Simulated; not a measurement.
# Ba2Cd2Sb2F2, a composed functional: a self-consistent calculation at fixed positions

Program: an electronic-structure code (development build), plane waves with its own PAW datasets. The cell is disordered. It was generated, and needn't be a real material.

## Input

Lengths are in Å, energies in eV and positions fractional. Keys for the starting density, mixing and convergence are left out.

```yaml
crystal:
  lattice:
    - [6.369787, 0.036587, -0.132503]
    - [0.570996, 6.36898, -0.955852]
    - [0.029796, 0.254002, 5.166405]
  atoms:
    - { symbol: Ba, position: [0.326581, 0.933919, 0.304249] }
    - { symbol: Ba, position: [0.608712, 0.160881, 0.856413] }
    - { symbol: Cd, position: [0.703608, 0.558117, 0.216035] }
    - { symbol: Cd, position: [0.096886, 0.682, 0.698921] }
    - { symbol: Sb, position: [0.019109, 0.287111, 0.616057] }
    - { symbol: Sb, position: [0.840104, 0.941161, 0.347515] }
    - { symbol: F, position: [0.343609, 0.557996, 0.004739] }
    - { symbol: F, position: [0.166511, 0.015224, 0.823421] }
kpoints:
  mp_grid: { grid: [3, 3, 4], shift: [0.0, 0.5, 0.5] }
magnetization:
  spin_polarized: false
scf:
  occupations: { method: fermi_dirac }
  lower_state_search: "off"
hamiltonian:
  pseudopotentials: { kind: paw }
  xc: { exchange: r2scan, correlation: pbesol }
total_charge: 2
basis:
  ecutwfc: 500
```

## Result

- Free energy: -43163.4421 eV per cell, -5395.4303 eV per atom (its zero depends on the PAW datasets)
- Energy extrapolated to zero smearing: -43163.4095 eV per cell
- Valence electrons: 102
- k-points at the start of the run: 18
- Spin: not polarised

Electrons near each atom are the smooth valence density's integral over a sphere (radii in Å: Ba 1.40, Cd 1.40, Sb 1.40, F 0.96). The spheres may overlap, only waves up to 11 Å⁻¹ are summed, and the values aren't ionic charges.

| Atom | Electrons |
|---|---|
| Ba 1 | 7.38 |
| Ba 2 | 7.36 |
| Cd 3 | 18.60 |
| Cd 4 | 18.58 |
| Sb 5 | 13.05 |
| Sb 6 | 13.24 |
| F 7 | 6.67 |
| F 8 | 6.72 |

Long-wave Fourier components of the smooth valence density, as its integral over the cell times exp(-iG·r), in electrons:

| h k l | d, Å | Re | Im |
|---|---|---|---|
| 0 1 0 | 6.404 | -3.96 | 13.3 |
| 1 0 0 | 6.341 | 20.0 | 3.28 |
| 0 0 1 | 5.147 | -6.68 | 2.00 |
| 1 1 0 | 4.739 | 8.24 | -1.67 |
| 1 -1 0 | 4.304 | -0.71 | -7.25 |
| 0 1 -1 | 4.219 | -16.9 | -0.52 |
| 1 0 -1 | 4.007 | -49.3 | -23.2 |
| 1 0 1 | 3.986 | 9.00 | 18.5 |
| 0 1 1 | 3.833 | -0.03 | 2.45 |
| 1 1 -1 | 3.627 | 23.9 | -3.63 |
| 1 -1 1 | 3.408 | 0.60 | -31.9 |
| 1 1 1 | 3.361 | -9.17 | 1.04 |
| 1 -1 -1 | 3.205 | 6.11 | 17.2 |
| 0 2 0 | 3.202 | 10.8 | -14.7 |

This state isn't known to be the ground state.
